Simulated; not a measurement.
# Cr6Re2N2, PBE: a self-consistent calculation at fixed positions

Program: an electronic-structure code (development build), plane waves with its own PAW datasets. The cell is a known structure type with other elements put in, then strained and with its atoms displaced. It was generated, and needn't be a real material.

## Input

Lengths are in Å, energies in eV and positions fractional. Keys for the starting density, mixing and convergence are left out.

```yaml
crystal:
  lattice:
    - [5.071259, 0.043707, 0.012876]
    - [0.043707, 5.141232, -0.048999]
    - [0.009611, -0.036574, 3.867086]
  atoms:
    - { symbol: Cr, position: [0.209229, 0.694514, 0.059858] }
    - { symbol: Cr, position: [0.700899, 0.788055, 0.93518] }
    - { symbol: Cr, position: [0.793832, 0.307488, 0.086316] }
    - { symbol: Cr, position: [0.280935, 0.235122, 0.931751] }
    - { symbol: Re, position: [0.993105, 0.535286, 0.563748] }
    - { symbol: Re, position: [0.490333, 0.010374, 0.428671] }
    - { symbol: Cr, position: [0.004808, 0.0027, 0.491485] }
    - { symbol: Cr, position: [0.513237, 0.508163, 0.496159] }
    - { symbol: "N", position: [0.980757, 0.034873, 0.017176] }
    - { symbol: "N", position: [0.502305, 0.508225, 0.051969] }
kpoints:
  mp_grid: { grid: [4, 4, 5], shift: [0.0, 0.0, 0.0] }
magnetization:
  spin_polarized: false
scf:
  occupations: { method: fermi_dirac }
  lower_state_search: "off"
hamiltonian:
  pseudopotentials: { kind: paw }
  xc: pbe
basis:
  ecutwfc: 420
```

## Result

- Free energy: -42768.4791 eV per cell, -4276.8479 eV per atom (its zero depends on the PAW datasets)
- Energy extrapolated to zero smearing: -42768.3505 eV per cell
- Valence electrons: 124
- k-points at the start of the run: 42
- Spin: not polarised

Electrons near each atom are the smooth valence density's integral over a sphere (radii in Å: Cr 1.40, Re 1.40, N 1.02). The spheres may overlap, only waves up to 11 Å⁻¹ are summed, and the values aren't ionic charges.

| Atom | Electrons |
|---|---|
| Cr 1 | 14.98 |
| Cr 2 | 14.87 |
| Cr 3 | 15.43 |
| Cr 4 | 14.81 |
| Re 5 | 14.33 |
| Re 6 | 14.13 |
| Cr 7 | 14.64 |
| Cr 8 | 14.97 |
| N 9 | 5.44 |
| N 10 | 5.68 |

Long-wave Fourier components of the smooth valence density, as its integral over the cell times exp(-iG·r), in electrons:

| h k l | d, Å | Re | Im |
|---|---|---|---|
| 0 1 0 | 5.140 | -4.24 | 1.33 |
| 1 0 0 | 5.071 | 0.36 | 0.60 |
| 0 0 1 | 3.866 | 6.24 | -3.76 |
| 1 1 0 | 3.641 | 5.02 | -0.69 |
| 1 -1 0 | 3.579 | 7.17 | -0.33 |
| 0 1 -1 | 3.119 | -0.94 | 0.66 |
| 1 0 1 | 3.083 | 1.45 | 2.43 |
| 1 0 -1 | 3.067 | -1.27 | -4.06 |
| 0 1 1 | 3.062 | -5.03 | -3.74 |
| 1 1 -1 | 2.664 | -0.03 | 15.3 |
| 1 -1 1 | 2.649 | -0.39 | 18.6 |
| 1 1 1 | 2.638 | -3.31 | -14.6 |
| 1 -1 -1 | 2.605 | 0.26 | -6.28 |
| 0 2 0 | 2.570 | 6.71 | -4.08 |

This state isn't known to be the ground state.
